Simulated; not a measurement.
# AsFO, a composed functional: a self-consistent calculation at fixed positions

Program: an electronic-structure code (development build), plane waves with its own PAW datasets. The system is an isolated atom, molecule or cluster in a periodic box.

## Input

Lengths are in Å, energies in eV and positions fractional. Keys for the starting density, mixing and convergence are left out.

```yaml
crystal:
  lattice:
    - [12.571897, 0.0, 0.0]
    - [0.0, 12.571897, 0.0]
    - [0.0, 0.0, 12.571897]
  atoms:
    - { symbol: As, position: [0.5, 0.5, 0.5] }
    - { symbol: F, position: [0.618222762, 0.5, 0.582014738] }
    - { symbol: O, position: [0.386015262, 0.5, 0.579074692] }
kpoints:
  mp_grid: { grid: [1, 1, 1], shift: [0.0, 0.0, 0.0] }
magnetization:
  spin_polarized: false
scf:
  occupations: { method: fermi_dirac }
  lower_state_search: "off"
hamiltonian:
  pseudopotentials: { kind: paw }
  xc: { exchange: r2scan, correlation: pbesol }
basis:
  ecutwfc: 500
```

## Result

- Free energy: -6248.6421 eV per cell, -2082.8807 eV per atom (its zero depends on the PAW datasets)
- Energy extrapolated to zero smearing: -6248.6421 eV per cell
- Valence electrons: 28
- k-points at the start of the run: 1
- Spin: not polarised

Electrons near each atom are the smooth valence density's integral over a sphere (radii in Å: As 1.40, F 0.96, O 0.95). The spheres may overlap, only waves up to 11 Å⁻¹ are summed, and the values aren't ionic charges.

| Atom | Electrons |
|---|---|
| As 1 | 14.49 |
| F 2 | 6.72 |
| O 3 | 5.55 |

Long-wave Fourier components of the smooth valence density, as its integral over the cell times exp(-iG·r), in electrons:

| h k l | d, Å | Re | Im |
|---|---|---|---|
| 0 0 1 | 12.572 | -25.7 | 6.46 |
| 0 1 0 | 12.572 | -27.4 | 0.00 |
| 1 0 0 | 12.572 | -23.9 | 0.71 |
| 0 1 1 | 8.890 | 25.1 | -6.34 |
| 0 1 -1 | 8.890 | 25.1 | 6.34 |
| 1 0 1 | 8.890 | 21.7 | -5.30 |
| 1 0 -1 | 8.890 | 22.6 | 4.12 |
| 1 1 0 | 8.890 | 23.4 | -0.72 |
| 1 -1 0 | 8.890 | 23.4 | -0.72 |
| 1 1 1 | 7.258 | -21.3 | 5.21 |
| 1 1 -1 | 7.258 | -22.1 | -4.02 |
| 1 -1 1 | 7.258 | -21.3 | 5.21 |
| 1 -1 -1 | 7.258 | -22.1 | -4.02 |
| 0 0 2 | 6.286 | 19.6 | -10.6 |

This state isn't known to be the ground state.
